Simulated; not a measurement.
# LuKS2, a composed functional +U: a self-consistent calculation at fixed positions

Program: an electronic-structure code (development build), plane waves with its own PAW datasets. The cell matches entry 2105802 of the Crystallography Open Database, at 0.972 times its volume per atom.

## Input

Lengths are in Å, energies in eV and positions fractional. Keys for the starting density, mixing and convergence are left out.

```yaml
crystal:
  lattice:
    - [3.911203, 0.0, 0.0]
    - [-1.955601, 3.387207, 0.0]
    - [-1.955601, 1.129069, 7.220552]
  atoms:
    - { symbol: Lu, position: [0.5, 0.5, 0.5] }
    - { symbol: K, position: [0.0, 0.0, 0.0] }
    - { symbol: S, position: [0.23369, 0.76631, 0.70107] }
    - { symbol: S, position: [0.76631, 0.23369, 0.29893] }
kpoints:
  mp_grid: { grid: [5, 5, 3], shift: [0.5, 0.5, 0.0] }
magnetization:
  spin_polarized: false
scf:
  occupations: { method: fermi_dirac, width: 0.0208 }
  lower_state_search: "off"
hamiltonian:
  pseudopotentials: { kind: paw }
  xc: { exchange: rpw86, correlation: lyp }
  hubbard:
    projectors: all-electron-ortho-atomic
    sites: [{ species: Lu, l: f, u_eff: 4.54 }]
basis:
  ecutwfc: 420
```

## Result

- Free energy: -18191.1349 eV per cell, -4547.7837 eV per atom (its zero depends on the PAW datasets)
- Energy extrapolated to zero smearing: -18191.1349 eV per cell
- Valence electrons: 46
- k-points at the start of the run: 24
- Spin: not polarised

Electrons near each atom are the smooth valence density's integral over a sphere (radii in Å: Lu 1.40, K 1.40, S 1.32). The spheres may overlap, only waves up to 11 Å⁻¹ are summed, and the values aren't ionic charges.

| Atom | Electrons |
|---|---|
| Lu 1 | 22.89 |
| K 2 | 7.88 |
| S 3 | 5.49 |
| S 4 | 5.49 |

Eigenvalues of the Hubbard occupation matrices (for one spin):

- Lu 1 4f: 1.00 1.00 1.00 1.00 1.00 1.00 1.00

Long-wave Fourier components of the smooth valence density, as its integral over the cell times exp(-iG·r), in electrons:

| h k l | d, Å | Re | Im |
|---|---|---|---|
| 0 0 1 | 7.221 | -18.3 | 0.00 |
| 0 0 2 | 3.610 | 18.8 | 0.00 |
| 1 0 0 | 3.346 | -12.0 | 0.00 |
| 1 -1 -1 | 3.346 | -12.0 | 0.00 |
| 0 1 0 | 3.346 | -12.0 | 0.00 |
| 1 0 -1 | 3.233 | 17.2 | 0.00 |
| 1 -1 0 | 3.233 | 17.2 | 0.00 |
| 0 1 1 | 3.233 | 17.2 | 0.00 |
| 0 1 -1 | 2.872 | 26.3 | 0.00 |
| 1 0 1 | 2.872 | 26.3 | 0.00 |
| 1 -1 -2 | 2.872 | 26.3 | 0.00 |
| 1 0 -2 | 2.668 | -9.32 | 0.00 |
| 1 -1 1 | 2.668 | -9.32 | 0.00 |
| 0 1 2 | 2.668 | -9.32 | 0.00 |

This state isn't known to be the ground state.
